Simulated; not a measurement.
# V2O8Tm2, r2SCAN: a self-consistent calculation at fixed positions

Program: an electronic-structure code (development build), plane waves with its own PAW datasets. The cell is disordered. It was generated, and needn't be a real material.

## Input

Lengths are in Å, energies in eV and positions fractional. Keys for the starting density, mixing and convergence are left out.

```yaml
crystal:
  lattice:
    - [5.303135, 0.657178, -0.247391]
    - [-0.115367, 6.605401, 0.640562]
    - [0.025379, 0.152753, 4.491632]
  atoms:
    - { symbol: V, position: [0.791646, 0.498374, 0.455229] }
    - { symbol: V, position: [0.302252, 0.856893, 0.963033] }
    - { symbol: O, position: [0.376337, 0.622495, 0.386364] }
    - { symbol: O, position: [0.496459, 0.357598, 0.738226] }
    - { symbol: O, position: [0.980378, 0.472572, 0.92684] }
    - { symbol: O, position: [0.027572, 0.178279, 0.870148] }
    - { symbol: O, position: [0.804434, 0.2851, 0.092648] }
    - { symbol: O, position: [0.926507, 0.997025, 0.13593] }
    - { symbol: O, position: [0.968192, 0.694004, 0.093397] }
    - { symbol: O, position: [0.202192, 0.497955, 0.656139] }
    - { symbol: Tm, position: [0.241698, 0.189843, 0.377057] }
    - { symbol: Tm, position: [0.77621, 0.927997, 0.63933] }
kpoints:
  mp_grid: { grid: [4, 3, 4], shift: [0.0, 0.0, 0.5] }
magnetization:
  spin_polarized: false
scf:
  occupations: { method: fermi_dirac, width: 0.032 }
  lower_state_search: standard
hamiltonian:
  pseudopotentials: { kind: paw }
  xc: r2scan
basis:
  ecutwfc: 500
```

## Result

- Free energy: -36204.3903 eV per cell, -3017.0325 eV per atom (its zero depends on the PAW datasets)
- Energy extrapolated to zero smearing: -36204.3440 eV per cell
- Valence electrons: 120
- k-points at the start of the run: 24
- Spin: not polarised

Electrons near each atom are the smooth valence density's integral over a sphere (radii in Å: V 1.40, O 0.95, Tm 1.40). The spheres may overlap, only waves up to 11 Å⁻¹ are summed, and the values aren't ionic charges.

| Atom | Electrons |
|---|---|
| V 1 | 11.78 |
| V 2 | 11.73 |
| O 3 | 5.47 |
| O 4 | 5.45 |
| O 5 | 5.48 |
| O 6 | 5.56 |
| O 7 | 5.48 |
| O 8 | 5.56 |
| O 9 | 5.51 |
| O 10 | 5.46 |
| Tm 11 | 20.83 |
| Tm 12 | 20.87 |

Long-wave Fourier components of the smooth valence density, as its integral over the cell times exp(-iG·r), in electrons:

| h k l | d, Å | Re | Im |
|---|---|---|---|
| 0 1 0 | 6.544 | 8.22 | -7.95 |
| 1 0 0 | 5.316 | 18.5 | -0.87 |
| 0 0 1 | 4.450 | -12.3 | 3.28 |
| 1 1 0 | 4.359 | -9.62 | -1.61 |
| 0 1 1 | 3.934 | -5.56 | 12.3 |
| 1 -1 0 | 3.927 | 14.4 | 4.17 |
| 1 0 -1 | 3.500 | 23.8 | -2.00 |
| 0 1 -1 | 3.469 | 12.3 | 3.52 |
| 1 0 1 | 3.331 | -3.75 | -6.63 |
| 0 2 0 | 3.272 | 7.01 | 7.57 |
| 1 1 1 | 3.192 | -0.24 | -6.05 |
| 1 -1 -1 | 3.133 | -10.0 | -1.40 |
| 1 1 -1 | 3.041 | 35.6 | -9.97 |
| 1 2 0 | 2.929 | -14.0 | 18.6 |

This state isn't known to be the ground state.
